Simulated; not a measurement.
# Pb2Ag2Br2O2, a composed functional: a self-consistent calculation at fixed positions

Program: an electronic-structure code (development build), plane waves with its own PAW datasets. The cell is strained, with displaced atoms. It was generated, and needn't be a real material.

## Input

Lengths are in Å, energies in eV and positions fractional. Keys for the starting density, mixing and convergence are left out.

```yaml
crystal:
  lattice:
    - [4.001257, -0.07744, 0.083592]
    - [-0.07744, 4.017672, -0.110395]
    - [0.232445, -0.306977, 11.250377]
  atoms:
    - { symbol: Pb, position: [0.255201, 0.231821, 0.882801] }
    - { symbol: Pb, position: [0.734294, 0.775267, 0.112972] }
    - { symbol: Ag, position: [0.218114, 0.271794, 0.343735] }
    - { symbol: Ag, position: [0.723423, 0.782674, 0.663061] }
    - { symbol: Br, position: [0.259923, 0.273153, 0.599232] }
    - { symbol: Br, position: [0.72768, 0.746945, 0.399388] }
    - { symbol: O, position: [0.754275, 0.227916, 0.002849] }
    - { symbol: O, position: [0.221047, 0.756176, 0.002613] }
kpoints:
  mp_grid: { grid: [3, 3, 1], shift: [0, 0, 0] }
magnetization:
  spin_polarized: false
scf:
  occupations: { method: fermi_dirac, width: 0.0887 }
hamiltonian:
  pseudopotentials: { kind: paw }
  xc:
    exchange: pbe
    correlation: pbe
    exx: { coeff: 0.354, omega: 0.229 }
basis:
  ecutwfc: 420
```

## Result

The hybrid ran on the mesh above. Its free energy and density were then corrected to a 5×5×2 mesh, by adding the change that a PBE run showed between the two meshes.

- Free energy: -45718.5216 eV per cell, -5714.8152 eV per atom (its zero depends on the PAW datasets)
- Valence electrons: 92
- k-points at the start of the run: 5
- Spin: not polarised

Electrons near each atom are the smooth valence density's integral over a sphere (radii in Å: Pb 1.40, Ag 1.40, Br 1.40, O 0.95). The spheres may overlap, only waves up to 11 Å⁻¹ are summed, and the values aren't ionic charges.

| Atom | Electrons |
|---|---|
| Pb 1 | 11.85 |
| Pb 2 | 11.92 |
| Ag 3 | 17.84 |
| Ag 4 | 17.82 |
| Br 5 | 6.12 |
| Br 6 | 6.13 |
| O 7 | 5.64 |
| O 8 | 5.64 |

Long-wave Fourier components of the smooth valence density, as its integral over the cell times exp(-iG·r), in electrons:

| h k l | d, Å | Re | Im |
|---|---|---|---|
| 0 0 1 | 11.231 | 1.30 | 0.41 |
| 0 0 2 | 5.615 | 3.56 | 0.29 |
| 0 1 0 | 4.011 | 3.80 | -0.12 |
| 1 0 0 | 3.997 | -0.59 | 0.11 |
| 0 1 -1 | 3.843 | 10.1 | -2.91 |
| 1 0 1 | 3.814 | -6.64 | -3.19 |
| 0 0 3 | 3.744 | 31.0 | -2.75 |
| 1 0 -1 | 3.719 | 7.58 | 4.59 |
| 0 1 1 | 3.715 | -4.44 | 4.37 |
| 0 1 -2 | 3.350 | -33.7 | 3.58 |
| 1 0 2 | 3.319 | 34.7 | 4.14 |
| 1 0 -2 | 3.196 | -32.6 | -5.27 |
| 0 1 2 | 3.184 | 33.5 | -4.57 |
| 1 -1 0 | 2.885 | 33.7 | 9.67 |

This state isn't known to be the ground state.
